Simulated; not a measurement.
# Lu2Cr2O8, a composed functional: a self-consistent calculation at fixed positions

Program: an electronic-structure code (development build), plane waves with its own PAW datasets. The cell matches entry 1008142 of the Crystallography Open Database, at 1.015 times its volume per atom.

## Input

Lengths are in Å, energies in eV and positions fractional. Keys for the starting density, mixing and convergence are left out.

```yaml
crystal:
  lattice:
    - [-3.531265, 3.531265, 3.115674]
    - [3.531265, -3.531265, 3.115674]
    - [3.531265, 3.531265, -3.115674]
  atoms:
    - { symbol: Lu, position: [0.0, 0.0, 0.0] }
    - { symbol: Lu, position: [0.75, 0.25, 0.5] }
    - { symbol: Cr, position: [0.5, 0.5, 0.0] }
    - { symbol: Cr, position: [0.25, 0.75, 0.5] }
    - { symbol: O, position: [0.514, 0.332, 0.182] }
    - { symbol: O, position: [0.082, 0.4, 0.318] }
    - { symbol: O, position: [0.15, 0.332, 0.818] }
    - { symbol: O, position: [0.082, 0.764, 0.682] }
    - { symbol: O, position: [0.236, 0.918, 0.318] }
    - { symbol: O, position: [0.668, 0.486, 0.818] }
    - { symbol: O, position: [0.6, 0.918, 0.682] }
    - { symbol: O, position: [0.668, 0.85, 0.182] }
kpoints:
  mp_grid: { grid: [4, 4, 4], shift: [0.5, 0.5, 0.5] }
magnetization:
  spin_polarized: false
scf:
  occupations: { method: fermi_dirac }
  lower_state_search: "off"
hamiltonian:
  pseudopotentials: { kind: paw }
  xc:
    exchange: { pbe: { weight: 1.0, kappa: 0.642, mu: 0.205 } }
    correlation: pbe
basis:
  ecutwfc: 420
```

## Result

- Free energy: -40692.4459 eV per cell, -3391.0372 eV per atom (its zero depends on the PAW datasets)
- Energy extrapolated to zero smearing: -40692.2963 eV per cell
- Valence electrons: 126
- k-points at the start of the run: 11
- Spin: not polarised

Electrons near each atom are the smooth valence density's integral over a sphere (radii in Å: Lu 1.40, Cr 1.40, O 0.95). The spheres may overlap, only waves up to 11 Å⁻¹ are summed, and the values aren't ionic charges.

| Atom | Electrons |
|---|---|
| Lu 1 | 22.86 |
| Lu 2 | 22.86 |
| Cr 3 | 16.75 |
| Cr 4 | 16.75 |
| O 5 | 5.76 |
| O 6 | 5.76 |
| O 7 | 5.76 |
| O 8 | 5.76 |
| O 9 | 5.76 |
| O 10 | 5.76 |
| O 11 | 5.76 |
| O 12 | 5.76 |

Long-wave Fourier components of the smooth valence density, as its integral over the cell times exp(-iG·r), in electrons:

| h k l | d, Å | Re | Im |
|---|---|---|---|
| 0 1 0 | 4.673 | 7.32 | -7.32 |
| 0 1 -1 | 4.673 | 7.32 | 7.32 |
| 1 0 0 | 4.673 | 7.32 | 7.32 |
| 1 0 -1 | 4.673 | 7.32 | -7.32 |
| 1 -1 1 | 3.531 | 64.1 | 0.00 |
| 1 -1 -1 | 3.531 | 64.1 | 0.00 |
| 0 1 1 | 2.817 | 0.75 | 0.75 |
| 0 1 -2 | 2.817 | 0.75 | -0.75 |
| 1 0 1 | 2.817 | 0.75 | -0.75 |
| 1 0 -2 | 2.817 | 0.75 | 0.75 |
| 1 -2 0 | 2.817 | 0.75 | -0.75 |
| 1 -2 1 | 2.817 | 0.75 | 0.75 |
| 2 -1 0 | 2.817 | 0.75 | -0.75 |
| 2 -1 -1 | 2.817 | 0.75 | 0.75 |

This state isn't known to be the ground state.
